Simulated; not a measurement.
# Te6Cr2Ge2, r2SCAN: a self-consistent calculation at fixed positions

Program: an electronic-structure code (development build), plane waves with its own PAW datasets. The cell is strained, with displaced atoms. It was generated, and needn't be a real material.

## Input

Lengths are in Å, energies in eV and positions fractional. Keys for the starting density, mixing and convergence are left out.

```yaml
crystal:
  lattice:
    - [6.763595, -0.028567, 0.009132]
    - [-3.406537, 5.960726, 0.088934]
    - [-3.380905, 2.104485, 6.721925]
  atoms:
    - { symbol: Te, position: [0.907297, 0.714058, 0.750122] }
    - { symbol: Te, position: [0.308291, 0.461684, 0.752177] }
    - { symbol: Te, position: [0.554216, 0.078091, 0.757191] }
    - { symbol: Te, position: [0.0916, 0.264997, 0.274425] }
    - { symbol: Te, position: [0.738254, 0.532906, 0.257806] }
    - { symbol: Te, position: [0.44019, 0.909893, 0.251368] }
    - { symbol: Cr, position: [0.345432, 0.673701, 0.991224] }
    - { symbol: Cr, position: [0.654533, 0.335017, 0.005245] }
    - { symbol: Ge, position: [0.053002, 0.941187, 0.184919] }
    - { symbol: Ge, position: [0.929416, 0.068406, 0.806846] }
kpoints:
  mp_grid: { grid: [3, 3, 3], shift: [0.0, 0.0, 0.0] }
magnetization:
  spin_polarized: false
scf:
  occupations: { method: fermi_dirac }
  lower_state_search: "off"
hamiltonian:
  pseudopotentials: { kind: paw }
  xc: r2scan
basis:
  ecutwfc: 500
```

## Result

- Free energy: -57338.2074 eV per cell, -5733.8207 eV per atom (its zero depends on the PAW datasets)
- Energy extrapolated to zero smearing: -57338.0026 eV per cell
- Valence electrons: 152
- k-points at the start of the run: 14
- Spin: not polarised

Electrons near each atom are the smooth valence density's integral over a sphere (radii in Å: Te 1.40, Cr 1.40, Ge 1.40). The spheres may overlap, only waves up to 11 Å⁻¹ are summed, and the values aren't ionic charges.

| Atom | Electrons |
|---|---|
| Te 1 | 14.14 |
| Te 2 | 14.17 |
| Te 3 | 14.24 |
| Te 4 | 14.13 |
| Te 5 | 14.18 |
| Te 6 | 14.17 |
| Cr 7 | 13.10 |
| Cr 8 | 13.25 |
| Ge 9 | 13.16 |
| Ge 10 | 13.11 |

Long-wave Fourier components of the smooth valence density, as the integral over the cell of the density times exp(-iG·r), in electrons:

| h k l | d, Å | Re | Im |
|---|---|---|---|
| 0 0 1 | 6.693 | 32.8 | 0.67 |
| 1 -1 -1 | 5.681 | 6.09 | -2.41 |
| 1 0 0 | 5.651 | 0.40 | 1.74 |
| 0 1 0 | 5.651 | 3.48 | -0.20 |
| 0 1 1 | 5.188 | -1.13 | 0.46 |
| 1 -1 0 | 5.057 | 2.16 | -0.83 |
| 1 0 -1 | 5.019 | -1.51 | 4.87 |
| 1 -1 -2 | 3.849 | -2.31 | 1.15 |
| 1 0 1 | 3.846 | -11.6 | -2.93 |
| 0 1 -1 | 3.776 | -3.19 | 2.63 |
| 1 -2 -1 | 3.432 | 7.27 | 5.78 |
| 1 1 0 | 3.406 | 13.6 | -1.74 |
| 2 -1 -1 | 3.382 | 11.7 | 5.94 |
| 0 1 2 | 3.378 | -10.5 | -1.32 |

This state isn't known to be the ground state. Spin polarisation was switched off, and a magnetic state may lie much lower.
